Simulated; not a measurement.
# Hg2Eu2N2Se6, PBE +U: a self-consistent calculation at fixed positions

Program: an electronic-structure code (development build), plane waves with its own PAW datasets. The cell is a known structure type with other elements put in, then strained and with its atoms displaced. It was generated, and needn't be a real material.

## Input

Lengths are in Å, energies in eV and positions fractional. Keys for the starting density, mixing and convergence are left out.

```yaml
crystal:
  lattice:
    - [4.1334, -0.038772, 0.045171]
    - [2.136609, -7.539662, 0.0411]
    - [-0.116924, 0.02658, -10.678048]
  atoms:
    - { symbol: Hg, position: [0.45015, 0.086924, 0.760401] }
    - { symbol: Hg, position: [0.556797, 0.929785, 0.245604] }
    - { symbol: Eu, position: [0.974056, 0.011622, 0.999426], spin: 7.0 }
    - { symbol: Eu, position: [0.988493, 0.003005, 0.498535], spin: 7.0 }
    - { symbol: "N", position: [0.745308, 0.489816, 0.758656] }
    - { symbol: "N", position: [0.253133, 0.520606, 0.264194] }
    - { symbol: Se, position: [0.448746, 0.262169, 0.968088] }
    - { symbol: Se, position: [0.657094, 0.729688, 0.44748] }
    - { symbol: Se, position: [0.605211, 0.755792, 0.035032] }
    - { symbol: Se, position: [0.400993, 0.242195, 0.552189] }
    - { symbol: Se, position: [0.133756, 0.889799, 0.731976] }
    - { symbol: Se, position: [0.943831, 0.108236, 0.254816] }
kpoints:
  mp_grid: { grid: [5, 3, 2], shift: [0.0, 0.0, 0.5] }
magnetization:
  spin_polarized: true
scf:
  occupations: { method: cold, width: 0.102 }
hamiltonian:
  pseudopotentials: { kind: paw }
  xc: pbe
  hubbard:
    sites: [{ species: Eu, l: f, u_eff: 4.25 }]
    projectors: all-electron-ortho-atomic
basis:
  ecutwfc: 420
```

## Result

- Free energy: -78734.4542 eV per cell, -6561.2045 eV per atom (its zero depends on the PAW datasets)
- Energy extrapolated to zero smearing: -78734.4559 eV per cell
- Valence electrons: 180
- k-points at the start of the run: 15
- Spin: collinear
- Total spin moment of the cell: about 16.9 μB

Electrons near each atom are the smooth valence density's integral over a sphere (radii in Å: Hg 1.40, Eu 1.40, N 1.02, Se 1.40). The spheres may overlap, only waves up to 11 Å⁻¹ are summed, and the values aren't ionic charges. The spin moments are the program's own, from other spheres that don't overlap.

| Atom | Electrons | Spin moment, μB |
|---|---|---|
| Hg 1 | 18.85 | -0.05 |
| Hg 2 | 18.82 | -0.03 |
| Eu 3 | 14.97 | 6.35 |
| Eu 4 | 14.94 | 6.38 |
| N 5 | 4.05 | 2.69 |
| N 6 | 4.05 | 2.63 |
| Se 7 | 15.03 | -0.16 |
| Se 8 | 14.85 | -0.25 |
| Se 9 | 14.94 | -0.20 |
| Se 10 | 15.03 | -0.22 |
| Se 11 | 15.23 | -0.15 |
| Se 12 | 15.25 | -0.11 |

Long-wave Fourier components of the smooth valence density, as its integral over the cell times exp(-iG·r), in electrons:

| h k l | d, Å | Re | Im |
|---|---|---|---|
| 0 0 1 | 10.676 | 0.37 | -0.53 |
| 0 1 0 | 7.519 | 74.4 | -2.69 |
| 0 1 -1 | 6.161 | -14.1 | -1.19 |
| 0 1 1 | 6.134 | 15.0 | -2.60 |
| 0 0 2 | 5.338 | 5.33 | 0.09 |
| 0 1 -2 | 4.362 | -14.2 | 3.26 |
| 0 1 2 | 4.343 | -17.2 | -3.77 |
| 1 1 0 | 4.003 | -9.07 | 2.22 |
| 1 0 0 | 3.966 | -23.9 | 5.32 |
| 1 1 -1 | 3.776 | 11.8 | -0.88 |
| 0 2 0 | 3.760 | 2.45 | -5.76 |
| 1 0 -1 | 3.742 | -31.3 | 7.89 |
| 1 1 1 | 3.721 | -7.20 | 3.58 |
| 1 0 1 | 3.694 | 15.7 | -1.91 |

This state isn't known to be the ground state.
